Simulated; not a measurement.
# P2Mg2S6, a composed functional: a self-consistent calculation at fixed positions

Program: an electronic-structure code (development build), plane waves with its own PAW datasets. The cell is a known structure type with other elements put in, at an estimated volume. It was generated, and needn't be a real material.

## Input

Lengths are in Å, energies in eV and positions fractional. Keys for the starting density, mixing and convergence are left out.

```yaml
crystal:
  lattice:
    - [6.089918, 0.0, 0.0]
    - [3.044959, -5.275055, 0.0]
    - [2.055147, 0.0, -6.639129]
  atoms:
    - { symbol: P, position: [0.0571, 0.0, 0.8292] }
    - { symbol: P, position: [0.9429, 0.0, 0.1708] }
    - { symbol: Mg, position: [0.3328, 0.3344, 0.0] }
    - { symbol: Mg, position: [0.6672, 0.6656, 0.0] }
    - { symbol: S, position: [0.7508, 0.0, 0.7526] }
    - { symbol: S, position: [0.2492, 0.0, 0.2474] }
    - { symbol: S, position: [0.414, 0.6682, 0.7521] }
    - { symbol: S, position: [0.9178, 0.6682, 0.2479] }
    - { symbol: S, position: [0.586, 0.3318, 0.2479] }
    - { symbol: S, position: [0.0822, 0.3318, 0.7521] }
kpoints:
  mp_grid: { grid: [4, 4, 3], shift: [0.0, 0.5, 0.0] }
magnetization:
  spin_polarized: false
scf:
  occupations: { method: fermi_dirac }
  lower_state_search: "off"
hamiltonian:
  pseudopotentials: { kind: paw }
  xc: { exchange: r2scan, correlation: pbesol }
basis:
  ecutwfc: 500
```

## Result

- Free energy: -10840.7522 eV per cell, -1084.0752 eV per atom (its zero depends on the PAW datasets)
- Energy extrapolated to zero smearing: -10840.7522 eV per cell
- Valence electrons: 66
- k-points at the start of the run: 16
- Spin: not polarised

Electrons near each atom are the smooth valence density's integral over a sphere (radii in Å: P 1.39, Mg 1.40, S 1.32). The spheres may overlap, only waves up to 11 Å⁻¹ are summed, and the values aren't ionic charges.

| Atom | Electrons |
|---|---|
| P 1 | 5.24 |
| P 2 | 5.24 |
| Mg 3 | 8.94 |
| Mg 4 | 8.94 |
| S 5 | 5.46 |
| S 6 | 5.46 |
| S 7 | 5.46 |
| S 8 | 5.46 |
| S 9 | 5.46 |
| S 10 | 5.46 |

Long-wave Fourier components of the smooth valence density, as its integral over the cell times exp(-iG·r), in electrons:

| h k l | d, Å | Re | Im |
|---|---|---|---|
| 0 0 1 | 6.639 | 22.1 | 0.00 |
| 0 1 0 | 5.275 | -1.73 | 0.00 |
| 1 0 0 | 5.094 | -2.08 | 0.00 |
| 1 1 0 | 5.094 | -2.08 | 0.00 |
| 1 0 1 | 4.667 | -3.46 | 0.00 |
| 1 1 1 | 4.667 | -3.46 | 0.00 |
| 0 1 1 | 4.130 | -5.35 | 0.00 |
| 0 1 -1 | 4.130 | -5.35 | 0.00 |
| 1 0 -1 | 3.615 | -6.86 | 0.00 |
| 1 1 -1 | 3.615 | -6.86 | 0.00 |
| 0 0 2 | 3.320 | -5.45 | 0.00 |
| 1 0 2 | 3.184 | -7.99 | 0.00 |
| 1 1 2 | 3.184 | -7.99 | 0.00 |
| 2 1 1 | 3.012 | 17.3 | 0.00 |

This state isn't known to be the ground state.
